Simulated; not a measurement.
# SmBPd3, PBE +U: a self-consistent calculation at fixed positions

Program: an electronic-structure code (development build), plane waves with its own PAW datasets. The cell matches entry 1511297 of the Crystallography Open Database, at 1.030 times its volume per atom.

## Input

Lengths are in Å, energies in eV and positions fractional. Keys for the starting density, mixing and convergence are left out.

```yaml
crystal:
  lattice:
    - [4.19754602, 0.0, 0.0]
    - [0.0, 4.19754602, 0.0]
    - [0.0, 0.0, 4.19754602]
  atoms:
    - { symbol: Sm, position: [0.0, 0.0, 0.0] }
    - { symbol: B, position: [0.5, 0.5, 0.5] }
    - { symbol: Pd, position: [0.0, 0.5, 0.5] }
    - { symbol: Pd, position: [0.5, 0.0, 0.5] }
    - { symbol: Pd, position: [0.5, 0.5, 0.0] }
kpoints:
  mp_grid: { grid: [4, 4, 4], shift: [0.0, 0.0, 0.0] }
magnetization:
  spin_polarized: true
scf:
  occupations: { method: cold, width: 0.0333 }
hamiltonian:
  pseudopotentials: { kind: paw }
  xc: pbe
  hubbard:
    projectors: atomic
    sites:
      - { species: Pd, l: d, u_eff: 2.49 }
      - { species: Sm, l: f, u_eff: 3.25 }
basis:
  ecutwfc: 420
```

## Result

- Free energy: -29319.2040 eV per cell, -5863.8408 eV per atom (its zero depends on the PAW datasets)
- Energy extrapolated to zero smearing: -29319.2043 eV per cell
- Valence electrons: 73
- k-points at the start of the run: 36 (the crystal's symmetry wasn't imposed)
- Spin: collinear
- Total spin moment of the cell: about 6.2 μB

Electrons near each atom are the smooth valence density's integral over a sphere (radii in Å: Sm 1.40, B 1.15, Pd 1.40). The spheres may overlap, only waves up to 11 Å⁻¹ are summed, and the values aren't ionic charges. The spin moments are the program's own, from other spheres that don't overlap.

| Atom | Electrons | Spin moment, μB |
|---|---|---|
| Sm 1 | 13.93 | 5.65 |
| B 2 | 3.29 | 0.03 |
| Pd 3 | 17.64 | 0.05 |
| Pd 4 | 17.64 | 0.04 |
| Pd 5 | 17.64 | 0.04 |

Long-wave Fourier components of the smooth valence density, as its integral over the cell times exp(-iG·r), in electrons:

| h k l | d, Å | Re | Im |
|---|---|---|---|
| 0 0 1 | 4.197 | -4.91 | 0.00 |
| 0 1 0 | 4.197 | -4.91 | 0.00 |
| 1 0 0 | 4.197 | -4.92 | 0.00 |
| 0 1 1 | 2.968 | -1.59 | 0.00 |
| 0 1 -1 | 2.968 | -1.58 | 0.00 |
| 1 0 1 | 2.968 | -1.59 | 0.00 |
| 1 0 -1 | 2.968 | -1.59 | 0.00 |
| 1 1 0 | 2.968 | -1.59 | 0.00 |
| 1 -1 0 | 2.968 | -1.59 | 0.00 |
| 1 1 1 | 2.424 | 34.6 | 0.00 |
| 1 1 -1 | 2.424 | 34.6 | 0.00 |
| 1 -1 1 | 2.424 | 34.6 | 0.00 |
| 1 -1 -1 | 2.424 | 34.6 | 0.00 |
| 0 0 2 | 2.099 | 30.0 | 0.00 |

This state isn't known to be the ground state. An open f shell has many self-consistent states, and a run often ends in a higher one.
